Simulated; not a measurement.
# Si4Hf4Pt4, PBE: a self-consistent calculation at fixed positions

Program: an electronic-structure code (development build), plane waves with its own PAW datasets. The cell is strained, with displaced atoms. It was generated, and needn't be a real material.

## Input

Lengths are in Å, energies in eV and positions fractional. Keys for the starting density, mixing and convergence are left out.

```yaml
crystal:
  lattice:
    - [6.657876, -0.01927, -0.006245]
    - [-0.011426, 3.861247, -0.044318]
    - [-0.007158, -0.085668, 7.342509]
  atoms:
    - { symbol: Si, position: [0.756413, 0.278739, 0.620193] }
    - { symbol: Si, position: [0.727873, 0.726954, 0.134135] }
    - { symbol: Si, position: [0.274344, 0.215669, 0.858768] }
    - { symbol: Si, position: [0.241401, 0.758111, 0.352976] }
    - { symbol: Hf, position: [0.022573, 0.295115, 0.166228] }
    - { symbol: Hf, position: [0.469338, 0.751387, 0.67376] }
    - { symbol: Hf, position: [0.526157, 0.264236, 0.315403] }
    - { symbol: Hf, position: [0.977737, 0.772066, 0.813477] }
    - { symbol: Pt, position: [0.157864, 0.229239, 0.55674] }
    - { symbol: Pt, position: [0.372674, 0.74489, 0.063133] }
    - { symbol: Pt, position: [0.641676, 0.220401, 0.927759] }
    - { symbol: Pt, position: [0.852538, 0.74089, 0.441395] }
kpoints:
  mp_grid: { grid: [3, 5, 3], shift: [0.0, 0.0, 0.5] }
magnetization:
  spin_polarized: false
scf:
  occupations: { method: fermi_dirac }
  lower_state_search: "off"
hamiltonian:
  pseudopotentials: { kind: paw }
  xc: pbe
basis:
  ecutwfc: 420
```

## Result

- Free energy: -115532.3952 eV per cell, -9627.6996 eV per atom (its zero depends on the PAW datasets)
- Energy extrapolated to zero smearing: -115532.3566 eV per cell
- Valence electrons: 192
- k-points at the start of the run: 23
- Spin: not polarised

Electrons near each atom are the smooth valence density's integral over a sphere (radii in Å: Si 1.40, Hf 1.40, Pt 1.40). The spheres may overlap, only waves up to 11 Å⁻¹ are summed, and the values aren't ionic charges.

| Atom | Electrons |
|---|---|
| Si 1 | 4.06 |
| Si 2 | 4.08 |
| Si 3 | 4.08 |
| Si 4 | 4.08 |
| Hf 5 | 24.06 |
| Hf 6 | 24.14 |
| Hf 7 | 24.16 |
| Hf 8 | 24.04 |
| Pt 9 | 17.32 |
| Pt 10 | 17.42 |
| Pt 11 | 17.35 |
| Pt 12 | 17.35 |

Long-wave Fourier components of the smooth valence density, as the integral over the cell of the density times exp(-iG·r), in electrons:

| h k l | d, Å | Re | Im |
|---|---|---|---|
| 0 0 1 | 7.341 | -0.20 | 1.06 |
| 1 0 0 | 6.658 | -3.21 | -0.34 |
| 1 0 -1 | 4.937 | 2.77 | -0.41 |
| 1 0 1 | 4.927 | 4.84 | 2.46 |
| 0 1 0 | 3.860 | -1.62 | 1.04 |
| 0 0 2 | 3.671 | -13.0 | -3.58 |
| 0 1 -1 | 3.450 | 43.8 | -13.3 |
| 0 1 1 | 3.385 | -43.6 | 8.43 |
| 1 -1 0 | 3.348 | -1.63 | -0.36 |
| 1 1 0 | 3.331 | -2.05 | 0.41 |
| 2 0 0 | 3.329 | 53.9 | 1.70 |
| 1 0 -2 | 3.217 | 30.2 | 0.07 |
| 1 0 2 | 3.212 | -28.4 | -1.47 |
| 1 -1 1 | 3.068 | -26.6 | 9.97 |

This state isn't known to be the ground state.
